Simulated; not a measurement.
# Cu2O4Cr2, PBE +U: a self-consistent calculation at fixed positions

Program: an electronic-structure code (development build), plane waves with its own PAW datasets. The cell matches entry 8104065 of the Crystallography Open Database, at 1.018 times its volume per atom.

## Input

Lengths are in Å, energies in eV and positions fractional. Keys for the starting density, mixing and convergence are left out.

```yaml
crystal:
  lattice:
    - [2.99122796, 0.0, 0.0]
    - [-1.49561398, 2.59047985, 0.0]
    - [0.0, 0.0, 11.46603858]
  atoms:
    - { symbol: Cu, position: [0.3333, 0.6667, 0.25] }
    - { symbol: Cu, position: [0.6666, 0.3333, 0.75] }
    - { symbol: O, position: [0.3333, 0.6667, 0.0881] }
    - { symbol: O, position: [0.6666, 0.3333, 0.5881] }
    - { symbol: O, position: [0.3333, 0.6667, 0.4119] }
    - { symbol: O, position: [0.6667, 0.3334, 0.9119] }
    - { symbol: Cr, position: [0.0, 0.0, 0.0] }
    - { symbol: Cr, position: [0.0, 0.0, 0.5] }
kpoints:
  mp_grid: { grid: [7, 7, 2], shift: [0.0, 0.0, 0.0] }
magnetization:
  spin_polarized: true
scf:
  occupations: { method: fermi_dirac }
hamiltonian:
  pseudopotentials: { kind: paw }
  xc: pbe
  hubbard:
    projectors: all-electron-ortho-atomic
    sites:
      - { species: Cr, l: d, u_eff: 5.63 }
      - { species: Cu, l: d, u_eff: 1.02 }
basis:
  ecutwfc: 420
```

## Result

- Free energy: -22270.6775 eV per cell, -2783.8347 eV per atom (its zero depends on the PAW datasets)
- Energy extrapolated to zero smearing: -22270.6775 eV per cell
- Valence electrons: 90
- k-points at the start of the run: 50
- Spin: collinear
- Total spin moment of the cell: about 0.0 μB

Electrons near each atom are the smooth valence density's integral over a sphere (radii in Å: Cu 1.40, O 0.95, Cr 1.40). The spheres may overlap, only waves up to 11 Å⁻¹ are summed, and the values aren't ionic charges. The spin moments are the program's own, from other spheres that don't overlap.

| Atom | Electrons | Spin moment, μB |
|---|---|---|
| Cu 1 | 18.91 | 0.00 |
| Cu 2 | 18.91 | 0.00 |
| O 3 | 5.78 | 0.06 |
| O 4 | 5.78 | -0.06 |
| O 5 | 5.78 | -0.06 |
| O 6 | 5.78 | 0.06 |
| Cr 7 | 13.95 | -2.54 |
| Cr 8 | 13.95 | 2.54 |

Long-wave Fourier components of the smooth valence density, as its integral over the cell times exp(-iG·r), in electrons:

| h k l | d, Å | Re | Im |
|---|---|---|---|
| 0 0 2 | 5.733 | -0.61 | 0.00 |
| 0 0 4 | 2.866 | 36.1 | 0.00 |
| 0 1 0 | 2.591 | -4.82 | 0.00 |
| 1 0 0 | 2.591 | -4.83 | -0.01 |
| 1 -1 0 | 2.591 | -4.83 | -0.01 |
| 0 1 1 | 2.527 | 30.2 | 0.00 |
| 0 1 -1 | 2.527 | -30.2 | 0.00 |
| 1 0 1 | 2.527 | -30.2 | -0.01 |
| 1 0 -1 | 2.527 | 30.2 | 0.01 |
| 1 -1 1 | 2.527 | 30.2 | 0.01 |
| 1 -1 -1 | 2.527 | -30.2 | -0.01 |
| 0 1 2 | 2.361 | 25.0 | 0.00 |
| 0 1 -2 | 2.361 | 25.0 | 0.00 |
| 1 0 2 | 2.361 | 25.0 | 0.01 |

This state isn't known to be the ground state.
